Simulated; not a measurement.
# BaSnAg2Se4, ωPBEh: a self-consistent calculation at fixed positions

Program: an electronic-structure code (development build), plane waves with its own PAW datasets. The cell is strained, with displaced atoms. It was generated, and needn't be a real material.

## Input

Lengths are in Å, energies in eV and positions fractional. Keys for the starting density, mixing and convergence are left out.

```yaml
crystal:
  lattice:
    - [-3.650095, 3.789403, 4.001763]
    - [3.615175, -3.805666, 3.98659]
    - [3.421964, 3.589216, -4.016391]
  atoms:
    - { symbol: Ba, position: [0.022024, 0.987515, 0.998314] }
    - { symbol: Sn, position: [0.473167, 0.498685, 0.991109] }
    - { symbol: Ag, position: [0.676002, 0.210787, 0.52834] }
    - { symbol: Ag, position: [0.313449, 0.810545, 0.486206] }
    - { symbol: Se, position: [0.513197, 0.546679, 0.401926] }
    - { symbol: Se, position: [0.150778, 0.134196, 0.600753] }
    - { symbol: Se, position: [0.492751, 0.865797, 0.998042] }
    - { symbol: Se, position: [0.86326, 0.463477, 0.989287] }
kpoints:
  mp_grid: { grid: [2, 2, 2], shift: [0, 0, 0] }
magnetization:
  spin_polarized: false
scf:
  occupations: { method: fermi_dirac, width: 0.0509 }
hamiltonian:
  pseudopotentials: { kind: paw }
  xc: wpbeh
basis:
  ecutwfc: 420
```

## Result

The hybrid ran on the mesh above. Its free energy and density were then corrected to a 4×4×4 mesh, by adding the change that a PBE run showed between the two meshes.

- Free energy: -49043.8522 eV per cell, -6130.4815 eV per atom (its zero depends on the PAW datasets)
- Valence electrons: 126
- k-points at the start of the run: 8
- Spin: not polarised

Electrons near each atom are the smooth valence density's integral over a sphere (radii in Å: Ba 1.40, Sn 1.40, Ag 1.40, Se 1.40). The spheres may overlap, only waves up to 11 Å⁻¹ are summed, and the values aren't ionic charges.

| Atom | Electrons |
|---|---|
| Ba 1 | 7.33 |
| Sn 2 | 12.61 |
| Ag 3 | 18.16 |
| Ag 4 | 18.12 |
| Se 5 | 15.23 |
| Se 6 | 15.30 |
| Se 7 | 15.17 |
| Se 8 | 15.22 |

Long-wave Fourier components of the smooth valence density, as its integral over the cell times exp(-iG·r), in electrons:

| h k l | d, Å | Re | Im |
|---|---|---|---|
| 0 1 -1 | 5.428 | -28.5 | 1.25 |
| 1 0 0 | 5.404 | -29.0 | -3.51 |
| 1 0 -1 | 5.299 | 6.20 | 3.96 |
| 0 1 0 | 5.253 | -2.93 | 0.59 |
| 1 -1 0 | 5.249 | -8.41 | 0.35 |
| 0 0 1 | 4.935 | -9.54 | 3.42 |
| 1 1 -1 | 3.994 | -30.9 | 2.29 |
| 1 -1 1 | 3.684 | 6.93 | 2.61 |
| 1 -1 -1 | 3.513 | 0.34 | 4.85 |
| 2 0 -1 | 3.184 | 24.9 | 33.9 |
| 0 2 -1 | 3.173 | 30.7 | 34.5 |
| 1 1 -2 | 3.119 | 21.3 | -33.4 |
| 1 1 0 | 3.091 | 26.4 | -32.9 |
| 2 -1 0 | 3.089 | 10.6 | -32.0 |

This state isn't known to be the ground state.
